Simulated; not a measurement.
# YSe, PBEsol with spin-orbit coupling: a self-consistent calculation at fixed positions

Program: an electronic-structure code (development build), plane waves with its own PAW datasets. The cell is a known structure type with other elements put in, at an estimated volume. It was generated, and needn't be a real material.

## Input

Lengths are in Å, energies in eV and positions fractional. Keys for the starting density, mixing and convergence are left out.

```yaml
crystal:
  lattice:
    - [0.0, 2.798307, 2.798307]
    - [2.798307, 0.0, 2.798307]
    - [2.798307, 2.798307, 0.0]
  atoms:
    - { symbol: "Y", position: [0.5, 0.5, 0.5] }
    - { symbol: Se, position: [0.0, 0.0, 0.0] }
kpoints:
  mp_grid: { grid: [6, 6, 6], shift: [0.0, 0.0, 0.0] }
magnetization:
  noncollinear: true
  spin_orbit: true
scf:
  occupations: { method: fermi_dirac }
hamiltonian:
  pseudopotentials: { kind: paw_fr }
  xc: pbesol
basis:
  ecutwfc: 420
```

## Result

- Free energy: -9223.8638 eV per cell, -4611.9319 eV per atom (its zero depends on the PAW datasets)
- Energy extrapolated to zero smearing: -9223.8538 eV per cell
- Valence electrons: 27
- k-points at the start of the run: 16
- Spin: spinor wavefunctions, with every site's spin moment under 0.01 μB

Electrons near each atom are the smooth valence density's integral over a sphere (radii in Å: Y 1.40, Se 1.40). The spheres may overlap, only waves up to 11 Å⁻¹ are summed, and the values aren't ionic charges.

| Atom | Electrons |
|---|---|
| Y 1 | 9.04 |
| Se 2 | 15.29 |

Long-wave Fourier components of the smooth valence density, as its integral over the cell times exp(-iG·r), in electrons:

| h k l | d, Å | Re | Im |
|---|---|---|---|
| 0 0 1 | 3.231 | 5.73 | 0.00 |
| 0 1 0 | 3.231 | 5.73 | 0.00 |
| 1 0 0 | 3.231 | 5.73 | 0.00 |
| 1 1 1 | 3.231 | 5.73 | 0.00 |
| 0 1 1 | 2.798 | 15.2 | 0.00 |
| 1 0 1 | 2.798 | 15.2 | 0.00 |
| 1 1 0 | 2.798 | 15.2 | 0.00 |
| 1 2 1 | 1.979 | 10.5 | 0.00 |
| 2 1 1 | 1.979 | 10.5 | 0.00 |
| 0 1 -1 | 1.979 | 10.5 | 0.00 |
| 1 0 -1 | 1.979 | 10.5 | 0.00 |
| 1 1 2 | 1.979 | 10.5 | 0.00 |
| 1 -1 0 | 1.979 | 10.5 | 0.00 |
| 0 1 2 | 1.687 | 4.56 | 0.00 |

This state isn't known to be the ground state.
